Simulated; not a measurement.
# NiZnCdO2, a composed functional: a self-consistent calculation at fixed positions

Program: an electronic-structure code (development build), plane waves with its own PAW datasets. The cell is a crystal's, with a point defect. It was generated, and needn't be a real material.

## Input

Lengths are in Å, energies in eV and positions fractional. Keys for the starting density, mixing and convergence are left out.

```yaml
crystal:
  lattice:
    - [3.050321, -0.01069, -0.031674]
    - [-1.534418, 2.497671, 0.048559]
    - [-1.615156, 0.939796, 7.923945]
  atoms:
    - { symbol: Ni, position: [0.971301, 0.987316, 0.000393] }
    - { symbol: Zn, position: [0.233989, 0.78606, 0.647573] }
    - { symbol: Cd, position: [0.789194, 0.211625, 0.358565] }
    - { symbol: O, position: [0.372193, 0.612556, 0.124113] }
    - { symbol: O, position: [0.603494, 0.351079, 0.868671] }
kpoints:
  mp_grid: { grid: [7, 7, 3], shift: [0.5, 0.5, 0.0] }
magnetization:
  spin_polarized: false
scf:
  occupations: { method: fermi_dirac }
  lower_state_search: "off"
hamiltonian:
  pseudopotentials: { kind: paw }
  xc: { exchange: { slater: 0.89, rpw86: 0.11 }, correlation: pbe }
basis:
  ecutwfc: 420
```

## Result

- Free energy: -18172.3349 eV per cell, -3634.4670 eV per atom (its zero depends on the PAW datasets)
- Energy extrapolated to zero smearing: -18172.2890 eV per cell
- Valence electrons: 62
- k-points at the start of the run: 74
- Spin: not polarised

Electrons near each atom are the smooth valence density's integral over a sphere (radii in Å: Ni 1.38, Zn 1.40, Cd 1.40, O 0.95). The spheres may overlap, only waves up to 11 Å⁻¹ are summed, and the values aren't ionic charges.

| Atom | Electrons |
|---|---|
| Ni 1 | 18.29 |
| Zn 2 | 11.04 |
| Cd 3 | 18.79 |
| O 4 | 5.55 |
| O 5 | 5.52 |

Long-wave Fourier components of the smooth valence density, as its integral over the cell times exp(-iG·r), in electrons:

| h k l | d, Å | Re | Im |
|---|---|---|---|
| 0 0 1 | 7.894 | 6.57 | -5.36 |
| 0 0 2 | 3.947 | 8.87 | 6.03 |
| 0 0 3 | 2.631 | 24.7 | -3.32 |
| 1 -1 -1 | 2.603 | 11.7 | -2.87 |
| 1 0 0 | 2.577 | 10.1 | 5.75 |
| 1 0 -1 | 2.536 | -5.33 | 1.15 |
| 1 -1 0 | 2.531 | -5.10 | 4.30 |
| 0 1 0 | 2.471 | 11.5 | -3.53 |
| 0 1 1 | 2.451 | -4.64 | 2.87 |
| 1 -1 -2 | 2.416 | 16.0 | 4.54 |
| 1 0 1 | 2.372 | 16.4 | -2.57 |
| 1 0 -2 | 2.279 | 32.2 | 0.23 |
| 0 1 -1 | 2.275 | 15.5 | 3.42 |
| 1 -1 1 | 2.255 | 31.9 | 1.23 |

This state isn't known to be the ground state.
